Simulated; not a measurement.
# Si, PBE: a self-consistent calculation at fixed positions

Program: an electronic-structure code (development build), plane waves with its own PAW datasets. The system is an isolated atom, molecule or cluster in a periodic box.

## Input

Lengths are in Å, energies in eV and positions fractional. Keys for the starting density, mixing and convergence are left out.

```yaml
crystal:
  lattice:
    - [9.109674, 0.0, 0.0]
    - [0.0, 9.109674, 0.0]
    - [0.0, 0.0, 9.109674]
  atoms:
    - { symbol: Si, position: [0.5, 0.5, 0.5], spin: 2.0 }
kpoints:
  mp_grid: { grid: [1, 1, 1], shift: [0.0, 0.0, 0.0] }
magnetization:
  spin_polarized: true
scf:
  occupations: { method: fermi_dirac }
hamiltonian:
  pseudopotentials: { kind: paw }
  xc: pbe
basis:
  ecutwfc: 420
```

## Result

- Free energy: -631.3784 eV per cell, -631.3784 eV per atom (its zero depends on the PAW datasets)
- Energy extrapolated to zero smearing: -631.2829 eV per cell
- Valence electrons: 4
- k-points at the start of the run: 1
- Spin: collinear
- Total spin moment of the cell: about 2.0 μB

Electrons near each atom are the smooth valence density's integral over a sphere (radii in Å: Si 1.40). The spheres may overlap, only waves up to 11 Å⁻¹ are summed, and the values aren't ionic charges. The spin moments are the program's own, from other spheres that don't overlap.

| Atom | Electrons | Spin moment, μB |
|---|---|---|
| Si 1 | 2.57 | 2.00 |

Long-wave Fourier components of the smooth valence density, as its integral over the cell times exp(-iG·r), in electrons:

| h k l | d, Å | Re | Im |
|---|---|---|---|
| 0 0 1 | 9.110 | -3.41 | 0.00 |
| 0 1 0 | 9.110 | -3.41 | 0.00 |
| 1 0 0 | 9.110 | -3.41 | 0.00 |
| 0 1 1 | 6.441 | 2.93 | 0.00 |
| 0 1 -1 | 6.441 | 2.93 | 0.00 |
| 1 0 1 | 6.441 | 2.93 | 0.00 |
| 1 0 -1 | 6.441 | 2.93 | 0.00 |
| 1 1 0 | 6.441 | 2.93 | 0.00 |
| 1 -1 0 | 6.441 | 2.93 | 0.00 |
| 1 1 1 | 5.260 | -2.51 | 0.00 |
| 1 1 -1 | 5.260 | -2.51 | 0.00 |
| 1 -1 1 | 5.260 | -2.51 | 0.00 |
| 1 -1 -1 | 5.260 | -2.51 | 0.00 |
| 0 0 2 | 4.555 | 2.16 | 0.00 |

This state isn't known to be the ground state.
